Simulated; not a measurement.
# TaS2, PBEsol: a self-consistent calculation at fixed positions

Program: an electronic-structure code (development build), plane waves with its own PAW datasets. The cell matches entry 1536584 of the Crystallography Open Database, at 1.037 times its volume per atom.

## Input

Lengths are in Å, energies in eV and positions fractional. Keys for the starting density, mixing and convergence are left out.

```yaml
crystal:
  lattice:
    - [0.0, 2.87422917, 11.38759578]
    - [1.66663791, 0.0, 11.38759578]
    - [1.66663791, 2.87422917, 0.0]
  atoms:
    - { symbol: Ta, position: [0.92, 0.08, 0.92] }
    - { symbol: S, position: [0.3584, 0.8344, 0.1656] }
    - { symbol: S, position: [0.1656, 0.6416, 0.3584] }
kpoints:
  mp_grid: { grid: [6, 6, 6], shift: [0.0, 0.0, 0.0] }
magnetization:
  spin_polarized: false
scf:
  occupations: { method: tetrahedron }
  lower_state_search: "off"
hamiltonian:
  pseudopotentials: { kind: paw }
  xc: pbesol
basis:
  ecutwfc: 420
```

## Result

- Free energy: -11575.4219 eV per cell, -3858.4740 eV per atom (its zero depends on the PAW datasets)
- Valence electrons: 25
- k-points at the start of the run: 46
- Spin: not polarised

Electrons near each atom are the smooth valence density's integral over a sphere (radii in Å: Ta 1.40, S 1.32). The spheres may overlap, only waves up to 11 Å⁻¹ are summed, and the values aren't ionic charges.

| Atom | Electrons |
|---|---|
| Ta 1 | 10.67 |
| S 2 | 4.95 |
| S 3 | 4.95 |

Long-wave Fourier components of the smooth valence density, as its integral over the cell times exp(-iG·r), in electrons:

| h k l | d, Å | Re | Im |
|---|---|---|---|
| 1 1 0 | 11.388 | 16.2 | 0.00 |
| 2 2 0 | 5.694 | 3.24 | 0.00 |
| 3 3 0 | 3.796 | 1.83 | 0.00 |
| 1 0 1 | 2.874 | -1.34 | 5.79 |
| 1 0 0 | 2.861 | 4.96 | -0.86 |
| 0 0 1 | 2.861 | 4.96 | -0.86 |
| 0 1 0 | 2.861 | 4.96 | 0.86 |
| 1 1 1 | 2.861 | 4.96 | -0.86 |
| 4 4 0 | 2.847 | 6.52 | 0.00 |
| 0 1 -1 | 2.787 | 1.59 | -5.13 |
| 2 1 1 | 2.787 | 1.59 | 5.13 |
| 1 1 -1 | 2.696 | 4.92 | -3.66 |
| 2 1 0 | 2.696 | 4.92 | 3.66 |
| 1 2 0 | 2.696 | 4.92 | -3.66 |

This state isn't known to be the ground state.
